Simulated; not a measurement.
# ThSi2Mn2, a composed functional: a self-consistent calculation at fixed positions

Program: an electronic-structure code (development build), plane waves with its own PAW datasets. The cell is strained, with displaced atoms. It was generated, and needn't be a real material.

## Input

Lengths are in Å, energies in eV and positions fractional. Keys for the starting density, mixing and convergence are left out.

```yaml
crystal:
  lattice:
    - [0.036805, 3.983532, -0.092286]
    - [4.100634, 0.036805, -0.099873]
    - [2.199031, 2.130581, -5.546415]
  atoms:
    - { symbol: Th, position: [0.021209, 0.014186, 0.025339] }
    - { symbol: Si, position: [0.389944, 0.394333, 0.234415] }
    - { symbol: Si, position: [0.610175, 0.703591, 0.762019] }
    - { symbol: Mn, position: [0.822517, 0.196887, 0.5236], spin: 4.5 }
    - { symbol: Mn, position: [0.262236, 0.822201, 0.507266], spin: -4.5 }
kpoints:
  mp_grid: { grid: [5, 5, 4], shift: [0, 0, 0] }
magnetization:
  spin_polarized: true
scf:
  occupations: { method: fermi_dirac, width: 0.0501 }
hamiltonian:
  pseudopotentials: { kind: paw }
  xc: { preset: r2scan0, exx: 0.118 }
basis:
  ecutwfc: 500
```

## Result

- Free energy: -22327.7313 eV per cell, -4465.5463 eV per atom (its zero depends on the PAW datasets)
- Energy extrapolated to zero smearing: -22327.7280 eV per cell
- Valence electrons: 50
- k-points at the start of the run: 51
- Spin: collinear
- Total spin moment of the cell: about -0.4 μB

Electrons near each atom are the smooth valence density's integral over a sphere (radii in Å: Th 1.40, Si 1.40, Mn 1.40). The spheres may overlap, only waves up to 11 Å⁻¹ are summed, and the values aren't ionic charges. The spin moments are the program's own, from other spheres that don't overlap.

| Atom | Electrons | Spin moment, μB |
|---|---|---|
| Th 1 | 8.50 | 0.00 |
| Si 2 | 3.77 | 0.01 |
| Si 3 | 4.08 | 0.01 |
| Mn 4 | 14.95 | 2.79 |
| Mn 5 | 14.66 | -3.43 |

Long-wave Fourier components of the smooth valence density, as its integral over the cell times exp(-iG·r), in electrons:

| h k l | d, Å | Re | Im |
|---|---|---|---|
| 0 0 1 | 5.441 | -17.7 | 1.27 |
| 0 1 1 | 3.896 | -5.54 | 0.88 |
| 1 0 1 | 3.793 | -2.54 | 0.27 |
| 0 1 0 | 3.775 | 12.7 | -0.43 |
| 1 0 0 | 3.685 | 6.87 | -1.84 |
| 1 1 1 | 2.879 | -13.3 | 6.39 |
| 1 -1 0 | 2.831 | -11.4 | 3.89 |
| 0 1 2 | 2.782 | 9.19 | -2.96 |
| 1 0 2 | 2.743 | 9.01 | -3.78 |
| 0 0 2 | 2.721 | 20.1 | -4.76 |
| 0 1 -1 | 2.654 | -4.36 | -0.52 |
| 1 0 -1 | 2.623 | 0.94 | 0.49 |
| 1 1 2 | 2.617 | 19.0 | -10.9 |
| 1 -1 -1 | 2.513 | 18.4 | -1.38 |

This state isn't known to be the ground state.
